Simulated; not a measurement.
# Au2Al6Cs2, PBE: a self-consistent calculation at fixed positions

Program: an electronic-structure code (development build), plane waves with its own PAW datasets. The cell is a known structure type with other elements put in, then strained and with its atoms displaced. It was generated, and needn't be a real material.

## Input

Lengths are in Å, energies in eV and positions fractional. Keys for the starting density, mixing and convergence are left out.

```yaml
crystal:
  lattice:
    - [5.949824, -0.013931, -0.037192]
    - [2.989728, -6.375368, -0.056084]
    - [2.690352, -0.04473, -6.543188]
  atoms:
    - { symbol: Au, position: [0.590696, 0.848672, 0.737769] }
    - { symbol: Au, position: [0.436975, 0.145875, 0.244565] }
    - { symbol: Al, position: [0.184887, 0.606894, 0.746291] }
    - { symbol: Al, position: [0.800889, 0.382345, 0.250163] }
    - { symbol: Al, position: [0.814366, 0.823957, 0.952712] }
    - { symbol: Al, position: [0.370388, 0.827178, 0.559098] }
    - { symbol: Al, position: [0.19324, 0.19007, 0.053834] }
    - { symbol: Al, position: [0.618895, 0.180453, 0.441591] }
    - { symbol: Cs, position: [0.157627, 0.706664, 0.254599] }
    - { symbol: Cs, position: [0.855833, 0.299056, 0.748195] }
kpoints:
  mp_grid: { grid: [4, 3, 3], shift: [0.0, 0.5, 0.0] }
magnetization:
  spin_polarized: false
scf:
  occupations: { method: fermi_dirac }
  lower_state_search: "off"
hamiltonian:
  pseudopotentials: { kind: paw }
  xc: pbe
basis:
  ecutwfc: 420
```

## Result

- Free energy: -40857.7406 eV per cell, -4085.7741 eV per atom (its zero depends on the PAW datasets)
- Energy extrapolated to zero smearing: -40857.6601 eV per cell
- Valence electrons: 74
- k-points at the start of the run: 19
- Spin: not polarised

Electrons near each atom are the smooth valence density's integral over a sphere (radii in Å: Au 1.40, Al 1.40, Cs 1.40). The spheres may overlap, only waves up to 11 Å⁻¹ are summed, and the values aren't ionic charges.

| Atom | Electrons |
|---|---|
| Au 1 | 18.07 |
| Au 2 | 18.13 |
| Al 3 | 2.26 |
| Al 4 | 2.33 |
| Al 5 | 2.30 |
| Al 6 | 2.44 |
| Al 7 | 2.40 |
| Al 8 | 2.58 |
| Cs 9 | 6.74 |
| Cs 10 | 6.74 |

Long-wave Fourier components of the smooth valence density, as its integral over the cell times exp(-iG·r), in electrons:

| h k l | d, Å | Re | Im |
|---|---|---|---|
| 0 0 1 | 6.526 | -0.99 | -0.12 |
| 0 1 0 | 6.368 | 16.6 | 0.18 |
| 1 0 0 | 5.041 | -21.0 | 2.10 |
| 1 1 0 | 5.040 | -21.3 | 1.82 |
| 1 1 1 | 4.938 | 17.3 | -0.85 |
| 1 0 1 | 4.905 | -17.1 | 1.16 |
| 0 1 1 | 4.585 | -18.5 | -2.13 |
| 0 1 -1 | 4.531 | 17.7 | -0.82 |
| 1 0 -1 | 3.448 | 18.8 | -2.03 |
| 1 1 -1 | 3.436 | -17.1 | 1.81 |
| 1 -1 0 | 3.358 | -12.2 | 0.51 |
| 1 2 0 | 3.358 | -12.9 | 0.75 |
| 1 1 2 | 3.341 | 15.3 | 1.41 |
| 1 2 1 | 3.337 | 26.2 | 0.10 |

This state isn't known to be the ground state.
